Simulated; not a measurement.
# Si11Au3, PBE: a self-consistent calculation at fixed positions

Program: an electronic-structure code (development build), plane waves with its own PAW datasets. The cell is a known structure type with other elements put in, at an estimated volume. It was generated, and needn't be a real material.

## Input

Lengths are in Å, energies in eV and positions fractional. Keys for the starting density, mixing and convergence are left out.

```yaml
crystal:
  lattice:
    - [6.351495, 3.69148, 0.0]
    - [6.351495, -3.69148, 0.0]
    - [3.116772, 0.0, -5.660018]
  atoms:
    - { symbol: Si, position: [0.7336, 0.2278, 0.5304] }
    - { symbol: Si, position: [0.2278, 0.7336, 0.5304] }
    - { symbol: Si, position: [0.3906, 0.9446, 0.2718] }
    - { symbol: Si, position: [0.9446, 0.3906, 0.2718] }
    - { symbol: Au, position: [0.7096, 0.7096, 0.0227] }
    - { symbol: Si, position: [0.1888, 0.1888, 0.0452] }
    - { symbol: Si, position: [0.646, 0.1926, 0.2673] }
    - { symbol: Si, position: [0.1926, 0.646, 0.2673] }
    - { symbol: Au, position: [0.4108, 0.4108, 0.8044] }
    - { symbol: Au, position: [0.0, 0.0, 0.0] }
    - { symbol: Si, position: [0.3867, 0.0859, 0.5074] }
    - { symbol: Si, position: [0.0859, 0.3867, 0.5074] }
    - { symbol: Si, position: [0.5085, 0.5085, 0.051] }
    - { symbol: Si, position: [0.9185, 0.9185, 0.7233] }
kpoints:
  mp_grid: { grid: [3, 3, 3], shift: [0.5, 0.5, 0.0] }
magnetization:
  spin_polarized: false
scf:
  occupations: { method: fermi_dirac }
  lower_state_search: "off"
hamiltonian:
  pseudopotentials: { kind: paw }
  xc: pbe
basis:
  ecutwfc: 420
```

## Result

- Free energy: -46432.7770 eV per cell, -3316.6269 eV per atom (its zero depends on the PAW datasets)
- Energy extrapolated to zero smearing: -46432.6418 eV per cell
- Valence electrons: 101
- k-points at the start of the run: 10
- Spin: not polarised

Electrons near each atom are the smooth valence density's integral over a sphere (radii in Å: Si 1.40, Au 1.40). The spheres may overlap, only waves up to 11 Å⁻¹ are summed, and the values aren't ionic charges.

| Atom | Electrons |
|---|---|
| Si 1 | 3.98 |
| Si 2 | 3.98 |
| Si 3 | 3.98 |
| Si 4 | 3.98 |
| Au 5 | 17.99 |
| Si 6 | 3.77 |
| Si 7 | 3.92 |
| Si 8 | 3.92 |
| Au 9 | 18.04 |
| Au 10 | 17.93 |
| Si 11 | 3.73 |
| Si 12 | 3.73 |
| Si 13 | 3.85 |
| Si 14 | 3.86 |

Long-wave Fourier components of the smooth valence density, as its integral over the cell times exp(-iG·r), in electrons:

| h k l | d, Å | Re | Im |
|---|---|---|---|
| 0 1 0 | 6.152 | -0.76 | 1.41 |
| 1 0 0 | 6.152 | -0.76 | 1.41 |
| 0 0 1 | 5.660 | 30.4 | 4.33 |
| 1 1 0 | 5.564 | 11.4 | 7.21 |
| 1 1 1 | 5.514 | -12.9 | 4.80 |
| 0 1 1 | 4.861 | 12.3 | 3.92 |
| 1 0 1 | 4.861 | 12.3 | 3.92 |
| 0 1 -1 | 3.702 | -1.81 | 19.6 |
| 1 0 -1 | 3.702 | -1.81 | 19.6 |
| 1 -1 0 | 3.692 | 34.9 | 0.00 |
| 1 2 1 | 3.620 | 29.8 | -13.6 |
| 2 1 1 | 3.620 | 29.8 | -13.6 |
| 1 2 0 | 3.314 | 19.3 | -18.3 |
| 2 1 0 | 3.314 | 19.3 | -18.3 |

This state isn't known to be the ground state.
